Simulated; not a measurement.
# Ba4Pd4In2, r2SCAN: a self-consistent calculation at fixed positions

Program: an electronic-structure code (development build), plane waves with its own PAW datasets. The cell is a known structure type with other elements put in, then strained and with its atoms displaced. It was generated, and needn't be a real material.

## Input

Lengths are in Å, energies in eV and positions fractional. Keys for the starting density, mixing and convergence are left out.

```yaml
crystal:
  lattice:
    - [-0.016598, 6.149218, 0.106743]
    - [5.476915, -3.08903, -0.12048]
    - [2.151982, -0.148146, -8.064087]
  atoms:
    - { symbol: Ba, position: [0.503927, 0.718461, 0.649493] }
    - { symbol: Ba, position: [0.785984, 0.311335, 0.85698] }
    - { symbol: Ba, position: [0.509587, 0.294288, 0.359518] }
    - { symbol: Ba, position: [0.218064, 0.701262, 0.139799] }
    - { symbol: Pd, position: [0.274851, 0.260389, 0.004835] }
    - { symbol: Pd, position: [0.008812, 0.735793, 0.504937] }
    - { symbol: Pd, position: [0.730094, 0.735026, 0.99391] }
    - { symbol: Pd, position: [0.997247, 0.266075, 0.498836] }
    - { symbol: In, position: [0.117015, 0.998679, 0.753901] }
    - { symbol: In, position: [0.851781, 0.002939, 0.252799] }
kpoints:
  mp_grid: { grid: [4, 4, 3], shift: [0.5, 0.5, 0.5] }
magnetization:
  spin_polarized: false
scf:
  occupations: { method: cold, width: 0.0377 }
  lower_state_search: "off"
hamiltonian:
  pseudopotentials: { kind: paw }
  xc: r2scan
basis:
  ecutwfc: 500
```

## Result

- Free energy: -63030.7105 eV per cell, -6303.0711 eV per atom (its zero depends on the PAW datasets)
- Energy extrapolated to zero smearing: -63030.7098 eV per cell
- Valence electrons: 138
- k-points at the start of the run: 24
- Spin: not polarised

Electrons near each atom are the smooth valence density's integral over a sphere (radii in Å: Ba 1.40, Pd 1.40, In 1.40). The spheres may overlap, only waves up to 11 Å⁻¹ are summed, and the values aren't ionic charges.

| Atom | Electrons |
|---|---|
| Ba 1 | 7.42 |
| Ba 2 | 7.41 |
| Ba 3 | 7.41 |
| Ba 4 | 7.40 |
| Pd 5 | 17.29 |
| Pd 6 | 17.29 |
| Pd 7 | 17.32 |
| Pd 8 | 17.32 |
| In 9 | 11.60 |
| In 10 | 11.54 |

Long-wave Fourier components of the smooth valence density, as its integral over the cell times exp(-iG·r), in electrons:

| h k l | d, Å | Re | Im |
|---|---|---|---|
| 0 0 1 | 8.033 | 0.37 | 0.92 |
| 1 0 0 | 5.318 | 30.7 | 1.43 |
| 1 -1 0 | 5.299 | 30.8 | 0.22 |
| 0 1 0 | 5.266 | 8.19 | 0.18 |
| 0 1 1 | 5.077 | -2.77 | 0.23 |
| 1 -1 -1 | 4.805 | 17.3 | -2.90 |
| 1 0 1 | 4.668 | -20.1 | 1.64 |
| 1 0 -1 | 4.233 | -29.8 | -1.77 |
| 1 -1 1 | 4.120 | 31.8 | 0.43 |
| 0 0 2 | 4.017 | 32.7 | 0.45 |
| 0 1 -1 | 3.944 | 1.95 | 0.37 |
| 0 1 2 | 3.713 | -4.63 | -0.30 |
| 1 -1 -2 | 3.492 | 4.21 | -3.18 |
| 1 0 2 | 3.382 | 2.54 | -1.94 |

This state isn't known to be the ground state.
